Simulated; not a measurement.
# Na4As2Si2O8, r2SCAN: a self-consistent calculation at fixed positions

Program: an electronic-structure code (development build), plane waves with its own PAW datasets. The cell is a slab in vacuum. It was generated, and needn't be a real material.

## Input

Lengths are in Å, energies in eV and positions fractional. Keys for the starting density, mixing and convergence are left out.

```yaml
crystal:
  lattice:
    - [5.279956, 0.0, 0.0]
    - [0.0684, -5.446204, 0.0]
    - [0.0, 0.0, 16.740102]
  atoms:
    - { symbol: Na, position: [0.001494, 0.65119, 0.307984] }
    - { symbol: Na, position: [0.499267, 0.27989, 0.089977] }
    - { symbol: Na, position: [0.016495, 0.139419, 0.20581] }
    - { symbol: Na, position: [0.503585, 0.787055, 0.415568] }
    - { symbol: As, position: [0.042987, 0.154256, 0.420377] }
    - { symbol: As, position: [0.519426, 0.776964, 0.204597] }
    - { symbol: Si, position: [0.011293, 0.655253, 0.087967] }
    - { symbol: Si, position: [0.512181, 0.283142, 0.305314] }
    - { symbol: O, position: [0.447712, 0.579945, 0.298531] }
    - { symbol: O, position: [0.935244, 0.357888, 0.087649] }
    - { symbol: O, position: [0.437708, 0.125613, 0.222927] }
    - { symbol: O, position: [0.937816, 0.841342, 0.008032] }
    - { symbol: O, position: [0.388225, 0.178728, 0.398138] }
    - { symbol: O, position: [0.858009, 0.771253, 0.16898] }
    - { symbol: O, position: [0.30543, 0.661515, 0.105274] }
    - { symbol: O, position: [0.832062, 0.273242, 0.327249] }
kpoints:
  mp_grid: { grid: [4, 4, 1], shift: [0.0, 0.0, 0.0] }
magnetization:
  spin_polarized: false
scf:
  occupations: { method: methfessel_paxton, width: 0.0324 }
  lower_state_search: "off"
hamiltonian:
  pseudopotentials: { kind: paw }
  xc: r2scan
basis:
  ecutwfc: 500
```

## Result

- Free energy: -21513.2616 eV per cell, -1344.5789 eV per atom (its zero depends on the PAW datasets)
- Energy extrapolated to zero smearing: -21513.2617 eV per cell
- Valence electrons: 122
- k-points at the start of the run: 10
- Spin: not polarised

Electrons near each atom are the smooth valence density's integral over a sphere (radii in Å: Na 1.40, As 1.40, Si 1.40, O 0.95). The spheres may overlap, only waves up to 11 Å⁻¹ are summed, and the values aren't ionic charges.

| Atom | Electrons |
|---|---|
| Na 1 | 8.34 |
| Na 2 | 8.26 |
| Na 3 | 8.47 |
| Na 4 | 8.29 |
| As 5 | 14.17 |
| As 6 | 14.39 |
| Si 7 | 6.64 |
| Si 8 | 6.01 |
| O 9 | 5.88 |
| O 10 | 5.74 |
| O 11 | 5.83 |
| O 12 | 5.57 |
| O 13 | 5.78 |
| O 14 | 5.83 |
| O 15 | 5.81 |
| O 16 | 5.79 |

Long-wave Fourier components of the smooth valence density, as its integral over the cell times exp(-iG·r), in electrons:

| h k l | d, Å | Re | Im |
|---|---|---|---|
| 0 0 1 | 16.740 | 2.93 | -85.2 |
| 0 0 2 | 8.370 | -15.7 | -0.18 |
| 0 0 3 | 5.580 | -1.73 | -20.5 |
| 0 1 0 | 5.446 | 6.29 | 0.57 |
| 1 0 0 | 5.279 | 0.46 | -1.69 |
| 0 1 1 | 5.179 | -5.69 | 8.66 |
| 0 1 -1 | 5.179 | -9.85 | 12.8 |
| 1 0 1 | 5.035 | -0.13 | 11.2 |
| 1 0 -1 | 5.035 | 1.18 | 0.19 |
| 0 1 2 | 4.565 | 11.9 | -2.99 |
| 0 1 -2 | 4.565 | -6.03 | -13.9 |
| 1 0 2 | 4.465 | 14.6 | 2.54 |
| 1 0 -2 | 4.465 | 8.02 | -8.51 |
| 0 0 4 | 4.185 | -10.8 | 11.4 |

This state isn't known to be the ground state.
